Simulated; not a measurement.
# Mn3ZnS, r2SCAN +U: a self-consistent calculation at fixed positions

Program: an electronic-structure code (development build), plane waves with its own PAW datasets. The cell is a known structure type with other elements put in, then strained and with its atoms displaced. It was generated, and needn't be a real material.

## Input

Lengths are in Å, energies in eV and positions fractional. Keys for the starting density, mixing and convergence are left out.

```yaml
crystal:
  lattice:
    - [4.178218, -0.013278, -0.002775]
    - [-0.013278, 4.103123, 0.010661]
    - [-0.002775, 0.010661, 4.156302]
  atoms:
    - { symbol: Mn, position: [0.998868, 0.496473, 0.501971] }
    - { symbol: Mn, position: [0.479523, 0.9884, 0.492553] }
    - { symbol: Mn, position: [0.512228, 0.502755, 0.003774] }
    - { symbol: Zn, position: [0.981824, 0.968758, 0.989777] }
    - { symbol: S, position: [0.487252, 0.457126, 0.49296] }
kpoints:
  mp_grid: { grid: [4, 5, 4], shift: [0.0, 0.5, 0.5] }
magnetization:
  spin_polarized: true
scf:
  occupations: { method: fermi_dirac }
hamiltonian:
  pseudopotentials: { kind: paw }
  xc: r2scan
  hubbard:
    projectors: all-electron-ortho-atomic
    sites: [{ species: Mn, l: d, u_eff: 6.99 }]
basis:
  ecutwfc: 500
```

## Result

- Free energy: -15933.3099 eV per cell, -3186.6620 eV per atom (its zero depends on the PAW datasets)
- Energy extrapolated to zero smearing: -15933.2872 eV per cell
- Valence electrons: 63
- k-points at the start of the run: 40
- Spin: collinear
- Total spin moment of the cell: about 3.5 μB

Electrons near each atom are the smooth valence density's integral over a sphere (radii in Å: Mn 1.40, Zn 1.40, S 1.32). The spheres may overlap, only waves up to 11 Å⁻¹ are summed, and the values aren't ionic charges. The spin moments are the program's own, from other spheres that don't overlap.

| Atom | Electrons | Spin moment, μB |
|---|---|---|
| Mn 1 | 14.72 | 3.77 |
| Mn 2 | 15.12 | 2.97 |
| Mn 3 | 14.78 | -3.72 |
| Zn 4 | 11.30 | -0.02 |
| S 5 | 6.93 | -0.05 |

Long-wave Fourier components of the smooth valence density, as its integral over the cell times exp(-iG·r), in electrons:

| h k l | d, Å | Re | Im |
|---|---|---|---|
| 1 0 0 | 4.178 | -6.25 | 0.25 |
| 0 0 1 | 4.156 | -6.32 | -0.26 |
| 0 1 0 | 4.103 | -6.06 | 1.71 |
| 1 0 -1 | 2.949 | 0.88 | 1.71 |
| 1 0 1 | 2.945 | 0.65 | 4.74 |
| 1 -1 0 | 2.937 | 0.56 | -2.23 |
| 0 1 1 | 2.928 | 0.27 | 2.26 |
| 1 1 0 | 2.918 | 0.23 | 0.13 |
| 0 1 -1 | 2.912 | 0.44 | 1.69 |
| 1 -1 -1 | 2.404 | 32.3 | -0.92 |
| 1 -1 1 | 2.393 | 32.2 | 0.06 |
| 1 1 1 | 2.391 | 31.5 | 3.31 |
| 1 1 -1 | 2.385 | 31.9 | 2.38 |
| 2 0 0 | 2.089 | 30.7 | 2.57 |

A later search on this cell and these settings reached a state 16 meV per atom lower, so the state above isn't the ground state.
